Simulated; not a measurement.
# NbRu, PBE: a self-consistent calculation at fixed positions

Program: an electronic-structure code (development build), plane waves with its own PAW datasets. The cell is a known structure type with other elements put in, at an estimated volume. It was generated, and needn't be a real material.

## Input

Lengths are in Å, energies in eV and positions fractional. Keys for the starting density, mixing and convergence are left out.

```yaml
crystal:
  lattice:
    - [3.015797, 0.0, 0.0]
    - [0.0, 3.015797, 0.0]
    - [0.0, 0.0, 3.015797]
  atoms:
    - { symbol: Nb, position: [0.0, 0.0, 0.0] }
    - { symbol: Ru, position: [0.5, 0.5, 0.5] }
kpoints:
  mp_grid: { grid: [6, 6, 6], shift: [0.0, 0.0, 0.0] }
magnetization:
  spin_polarized: false
scf:
  occupations: { method: gaussian, width: 0.2491 }
  lower_state_search: "off"
hamiltonian:
  pseudopotentials: { kind: paw }
  xc: pbe
basis:
  ecutwfc: 420
```

## Result

- Free energy: -10430.7029 eV per cell, -5215.3515 eV per atom (its zero depends on the PAW datasets)
- Energy extrapolated to zero smearing: -10430.6590 eV per cell
- Valence electrons: 29
- k-points at the start of the run: 20
- Spin: not polarised

Electrons near each atom are the smooth valence density's integral over a sphere (radii in Å: Nb 1.40, Ru 1.40). The spheres may overlap, only waves up to 11 Å⁻¹ are summed, and the values aren't ionic charges.

| Atom | Electrons |
|---|---|
| Nb 1 | 11.93 |
| Ru 2 | 15.74 |

Long-wave Fourier components of the smooth valence density, as its integral over the cell times exp(-iG·r), in electrons:

| h k l | d, Å | Re | Im |
|---|---|---|---|
| 0 0 1 | 3.016 | -2.87 | 0.00 |
| 0 1 0 | 3.016 | -2.87 | 0.00 |
| 1 0 0 | 3.016 | -2.87 | 0.00 |
| 0 1 1 | 2.132 | 10.5 | 0.00 |
| 0 1 -1 | 2.132 | 10.5 | 0.00 |
| 1 0 1 | 2.132 | 10.5 | 0.00 |
| 1 0 -1 | 2.132 | 10.5 | 0.00 |
| 1 1 0 | 2.132 | 10.5 | 0.00 |
| 1 -1 0 | 2.132 | 10.5 | 0.00 |
| 1 1 1 | 1.741 | -1.66 | 0.00 |
| 1 1 -1 | 1.741 | -1.66 | 0.00 |
| 1 -1 1 | 1.741 | -1.66 | 0.00 |
| 1 -1 -1 | 1.741 | -1.66 | 0.00 |
| 0 0 2 | 1.508 | 4.94 | 0.00 |

This state isn't known to be the ground state.
